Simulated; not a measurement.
# NaPrS2, PBE: a self-consistent calculation at fixed positions

Program: an electronic-structure code (development build), plane waves with its own PAW datasets. The cell is a known structure type with other elements put in, at an estimated volume. It was generated, and needn't be a real material.

## Input

Lengths are in Å, energies in eV and positions fractional. Keys for the starting density, mixing and convergence are left out.

```yaml
crystal:
  lattice:
    - [1.99982525, 3.46379633, 0.0]
    - [-1.99982525, 3.46379633, 0.0]
    - [-1.99982525, 1.1545958, 6.60264172]
  atoms:
    - { symbol: Na, position: [0.0, 0.0, 0.0] }
    - { symbol: Pr, position: [0.5, 0.0, 0.5], spin: 2, spin_axis: [1.0, 0.0, 0.0] }
    - { symbol: S, position: [0.24332, 0.51336, 0.72996] }
    - { symbol: S, position: [0.75668, 0.48664, 0.27004] }
kpoints:
  mp_grid: { grid: [5, 6, 3], shift: [0.5, 0.0, 0.0] }
magnetization:
  noncollinear: true
  spin_orbit: false
  spin_spiral: { q: [-0.028, -0.061, 0.22] }
scf:
  occupations: { method: fermi_dirac, width: 0.0691 }
hamiltonian:
  pseudopotentials: { kind: paw }
  xc: pbe
basis:
  ecutwfc: 420
```

## Result

- Free energy: -10232.1939 eV per cell, -2558.0485 eV per atom (its zero depends on the PAW datasets)
- Energy extrapolated to zero smearing: -10232.1538 eV per cell
- Valence electrons: 34
- k-points at the start of the run: 46
- Spin: spinor wavefunctions

Electrons near each atom are the smooth valence density's integral over a sphere (radii in Å: Na 1.40, Pr 1.40, S 1.32). The spheres may overlap, only waves up to 11 Å⁻¹ are summed, and the values aren't ionic charges. The spin moments are the program's own, under a smooth weight round each atom that overlaps its neighbours', so an atom can show some of a neighbour's spin and they needn't add up to the total. Each is in the spiral's frame at its atom.

| Atom | Electrons | Spin moment (x, y, z), μB |
|---|---|---|
| Na 1 | 8.26 | 0.00, 0.00, 0.00 |
| Pr 2 | 10.49 | 1.85, 0.00, 0.00 |
| S 3 | 5.42 | -0.02, 0.01, 0.00 |
| S 4 | 5.42 | -0.02, -0.01, 0.00 |

Long-wave Fourier components of the smooth valence density, as its integral over the cell times exp(-iG·r), in electrons:

| h k l | d, Å | Re | Im |
|---|---|---|---|
| 0 0 1 | 6.603 | -3.66 | 0.00 |
| 1 0 0 | 3.412 | 0.68 | 0.00 |
| 1 1 0 | 3.412 | 0.68 | 0.00 |
| 0 1 1 | 3.412 | 0.68 | 0.00 |
| 0 0 2 | 3.301 | 7.25 | 0.00 |
| 1 0 -1 | 3.270 | 7.01 | 0.00 |
| 0 1 0 | 3.270 | 7.01 | 0.00 |
| 1 1 1 | 3.270 | 7.01 | 0.00 |
| 0 1 2 | 2.838 | 16.5 | 0.00 |
| 1 0 1 | 2.838 | 16.5 | 0.00 |
| 1 1 -1 | 2.838 | 16.5 | 0.00 |
| 0 1 -1 | 2.608 | 2.61 | 0.00 |
| 1 0 -2 | 2.608 | 2.61 | 0.00 |
| 1 1 2 | 2.608 | 2.61 | 0.00 |

This state isn't known to be the ground state. An open f shell has many self-consistent states, and a run often ends in a higher one.
